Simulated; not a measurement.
# Sr3Sb4Li4, r2SCAN: a self-consistent calculation at fixed positions

Program: an electronic-structure code (development build), plane waves with its own PAW datasets. The cell matches entry 7222859 of the Crystallography Open Database, at 0.993 times its volume per atom.

## Input

Lengths are in Å, energies in eV and positions fractional. Keys for the starting density, mixing and convergence are left out.

```yaml
crystal:
  lattice:
    - [0.0, 4.868216, 0.0]
    - [0.0, 0.0, 7.481889]
    - [7.900875, 2.434108, -3.740944]
  atoms:
    - { symbol: Sr, position: [0.5, 0.0, 0.0] }
    - { symbol: Sb, position: [0.0, 0.312, 0.0] }
    - { symbol: Sb, position: [0.0, 0.688, 0.0] }
    - { symbol: Sb, position: [0.288, 0.212, 0.424] }
    - { symbol: Sb, position: [0.712, 0.788, 0.576] }
    - { symbol: Sr, position: [0.369, 0.631, 0.262] }
    - { symbol: Sr, position: [0.631, 0.369, 0.738] }
    - { symbol: Li, position: [0.82, 0.37, 0.36] }
    - { symbol: Li, position: [0.18, 0.01, 0.64] }
    - { symbol: Li, position: [0.82, 0.99, 0.36] }
    - { symbol: Li, position: [0.18, 0.63, 0.64] }
kpoints:
  mp_grid: { grid: [4, 3, 3], shift: [0.5, 0.0, 0.0] }
magnetization:
  spin_polarized: false
scf:
  occupations: { method: fermi_dirac, width: 0.037 }
  lower_state_search: "off"
hamiltonian:
  pseudopotentials: { kind: paw }
  xc: r2scan
basis:
  ecutwfc: 500
```

## Result

- Free energy: -37493.7946 eV per cell, -3408.5268 eV per atom (its zero depends on the PAW datasets)
- Energy extrapolated to zero smearing: -37493.7946 eV per cell
- Valence electrons: 102
- k-points at the start of the run: 12
- Spin: not polarised

Electrons near each atom are the smooth valence density's integral over a sphere (radii in Å: Sr 1.40, Sb 1.40, Li 1.40). The spheres may overlap, only waves up to 11 Å⁻¹ are summed, and the values aren't ionic charges.

| Atom | Electrons |
|---|---|
| Sr 1 | 8.01 |
| Sb 2 | 13.22 |
| Sb 3 | 13.22 |
| Sb 4 | 13.23 |
| Sb 5 | 13.23 |
| Sr 6 | 8.00 |
| Sr 7 | 8.00 |
| Li 8 | 2.65 |
| Li 9 | 2.65 |
| Li 10 | 2.65 |
| Li 11 | 2.65 |

Long-wave Fourier components of the smooth valence density, as its integral over the cell times exp(-iG·r), in electrons:

| h k l | d, Å | Re | Im |
|---|---|---|---|
| 0 0 1 | 7.901 | 3.35 | 0.00 |
| 0 1 -1 | 6.762 | -5.11 | 0.00 |
| 0 1 0 | 6.762 | -5.11 | 0.00 |
| 1 0 0 | 4.652 | 5.81 | 0.00 |
| 1 0 1 | 4.652 | 5.81 | 0.00 |
| 0 1 1 | 4.307 | -10.4 | 0.00 |
| 0 1 -2 | 4.307 | -10.4 | 0.00 |
| 1 1 0 | 4.080 | -21.4 | 0.00 |
| 1 -1 1 | 4.080 | -21.4 | 0.00 |
| 0 0 2 | 3.950 | 26.8 | 0.00 |
| 0 2 -1 | 3.741 | 17.1 | 0.00 |
| 1 1 1 | 3.626 | 2.20 | 0.00 |
| 1 1 -1 | 3.626 | 2.20 | 0.00 |
| 1 -1 0 | 3.626 | 2.20 | 0.00 |

This state isn't known to be the ground state.
